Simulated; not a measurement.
# Nb2O6Ag2, PBE: a self-consistent calculation at fixed positions

Program: an electronic-structure code (development build), plane waves with its own PAW datasets. The cell is a known structure type with other elements put in, then strained and with its atoms displaced. It was generated, and needn't be a real material.

## Input

Lengths are in Å, energies in eV and positions fractional. Keys for the starting density, mixing and convergence are left out.

```yaml
crystal:
  lattice:
    - [5.388982, -0.01162, -0.027453]
    - [-2.704554, 4.622629, 0.013015]
    - [-0.015996, -3.078556, 4.493256]
  atoms:
    - { symbol: Nb, position: [0.958216, 0.012038, 0.01823] }
    - { symbol: Nb, position: [0.51377, 0.001765, 0.498823] }
    - { symbol: O, position: [0.809669, 0.490587, 0.745288] }
    - { symbol: O, position: [0.252914, 0.063559, 0.742883] }
    - { symbol: O, position: [0.687652, 0.91334, 0.738728] }
    - { symbol: O, position: [0.723524, 0.93887, 0.262712] }
    - { symbol: O, position: [0.193904, 0.512528, 0.248761] }
    - { symbol: O, position: [0.270756, 0.067059, 0.230334] }
    - { symbol: Ag, position: [0.260525, 0.533692, 0.731404] }
    - { symbol: Ag, position: [0.746522, 0.524306, 0.222731] }
kpoints:
  mp_grid: { grid: [4, 5, 4], shift: [0.5, 0.5, 0.0] }
magnetization:
  spin_polarized: false
scf:
  occupations: { method: fermi_dirac }
  lower_state_search: "off"
hamiltonian:
  pseudopotentials: { kind: paw }
  xc: pbe
basis:
  ecutwfc: 420
```

## Result

- Free energy: -27690.6437 eV per cell, -2769.0644 eV per atom (its zero depends on the PAW datasets)
- Energy extrapolated to zero smearing: -27690.6435 eV per cell
- Valence electrons: 100
- k-points at the start of the run: 40
- Spin: not polarised

Electrons near each atom are the smooth valence density's integral over a sphere (radii in Å: Nb 1.40, O 0.95, Ag 1.40). The spheres may overlap, only waves up to 11 Å⁻¹ are summed, and the values aren't ionic charges.

| Atom | Electrons |
|---|---|
| Nb 1 | 12.77 |
| Nb 2 | 12.75 |
| O 3 | 5.79 |
| O 4 | 5.69 |
| O 5 | 5.94 |
| O 6 | 6.01 |
| O 7 | 5.84 |
| O 8 | 5.76 |
| Ag 9 | 18.03 |
| Ag 10 | 17.97 |

Long-wave Fourier components of the smooth valence density, as its integral over the cell times exp(-iG·r), in electrons:

| h k l | d, Å | Re | Im |
|---|---|---|---|
| 0 0 1 | 4.493 | 0.28 | -0.89 |
| 1 -1 0 | 4.418 | 0.97 | 4.03 |
| 1 0 0 | 4.380 | -1.53 | 2.52 |
| 0 1 -1 | 4.368 | -0.04 | 0.26 |
| 1 0 -1 | 3.841 | -3.74 | 6.25 |
| 1 -1 1 | 3.819 | -2.52 | -8.33 |
| 0 1 0 | 3.808 | -4.02 | 5.07 |
| 1 -1 -1 | 2.742 | 27.5 | 1.66 |
| 0 1 -2 | 2.722 | 26.7 | -9.53 |
| 1 0 1 | 2.716 | 27.6 | 1.77 |
| 2 -1 0 | 2.694 | 23.4 | 2.55 |
| 1 -2 1 | 2.678 | 24.6 | 11.9 |
| 1 1 -1 | 2.668 | 24.1 | -6.52 |
| 1 0 -2 | 2.341 | 0.40 | 3.05 |

This state isn't known to be the ground state.
